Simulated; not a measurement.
# As8Na2Au2, a composed functional: a self-consistent calculation at fixed positions

Program: an electronic-structure code (development build), plane waves with its own PAW datasets. The cell is a known structure type with other elements put in, then strained and with its atoms displaced. It was generated, and needn't be a real material.

## Input

Lengths are in Å, energies in eV and positions fractional. Keys for the starting density, mixing and convergence are left out.

```yaml
crystal:
  lattice:
    - [0.0554, 6.442104, 0.065652]
    - [6.29646, 0.0554, -0.059196]
    - [3.23098, 3.187698, -6.161205]
  atoms:
    - { symbol: As, position: [0.788126, 0.296762, 0.751343] }
    - { symbol: As, position: [0.293025, 0.478742, 0.72245] }
    - { symbol: As, position: [0.46732, 0.971745, 0.749028] }
    - { symbol: As, position: [0.937041, 0.765313, 0.76394] }
    - { symbol: As, position: [0.680453, 0.49602, 0.295841] }
    - { symbol: As, position: [0.173992, 0.702216, 0.266928] }
    - { symbol: As, position: [0.057415, 0.164934, 0.268883] }
    - { symbol: As, position: [0.53348, 0.046065, 0.264336] }
    - { symbol: Na, position: [0.275323, 0.260609, 0.473722] }
    - { symbol: Na, position: [0.748572, 0.773576, 0.491674] }
    - { symbol: Au, position: [0.509076, 0.962409, 0.001671] }
    - { symbol: Au, position: [0.993729, 0.503305, 0.001174] }
kpoints:
  mp_grid: { grid: [3, 3, 3], shift: [0.5, 0.5, 0.5] }
magnetization:
  spin_polarized: false
scf:
  occupations: { method: gaussian, width: 0.058 }
  lower_state_search: "off"
hamiltonian:
  pseudopotentials: { kind: paw }
  xc:
    exchange: { pbe: { weight: 1.0, kappa: 0.616, mu: 0.2658 } }
    correlation: pbe
basis:
  ecutwfc: 420
```

## Result

- Free energy: -68380.9407 eV per cell, -5698.4117 eV per atom (its zero depends on the PAW datasets)
- Energy extrapolated to zero smearing: -68380.9355 eV per cell
- Valence electrons: 176
- k-points at the start of the run: 14
- Spin: not polarised

Electrons near each atom are the smooth valence density's integral over a sphere (radii in Å: As 1.40, Na 1.40, Au 1.40). The spheres may overlap, only waves up to 11 Å⁻¹ are summed, and the values aren't ionic charges.

| Atom | Electrons |
|---|---|
| As 1 | 14.01 |
| As 2 | 14.01 |
| As 3 | 14.56 |
| As 4 | 14.61 |
| As 5 | 14.01 |
| As 6 | 14.06 |
| As 7 | 13.93 |
| As 8 | 13.98 |
| Na 9 | 8.66 |
| Na 10 | 8.64 |
| Au 11 | 18.78 |
| Au 12 | 18.73 |

Long-wave Fourier components of the smooth valence density, as its integral over the cell times exp(-iG·r), in electrons:

| h k l | d, Å | Re | Im |
|---|---|---|---|
| 0 0 1 | 6.163 | 7.99 | -1.55 |
| 1 0 0 | 5.756 | -2.54 | 2.51 |
| 1 0 1 | 5.661 | -1.82 | 1.33 |
| 0 1 1 | 5.649 | -1.38 | 0.69 |
| 0 1 0 | 5.564 | -0.16 | 2.31 |
| 1 1 1 | 4.542 | -37.8 | -9.93 |
| 1 -1 0 | 4.463 | -37.7 | -3.31 |
| 1 -1 -1 | 3.662 | -35.8 | 7.32 |
| 1 1 0 | 3.658 | -38.3 | 4.04 |
| 1 1 2 | 3.655 | -35.3 | -5.30 |
| 1 -1 1 | 3.568 | -45.5 | -2.65 |
| 1 0 -1 | 3.496 | 7.90 | 2.61 |
| 0 1 2 | 3.470 | -1.45 | 5.15 |
| 1 0 2 | 3.432 | -6.36 | 3.38 |

This state isn't known to be the ground state.
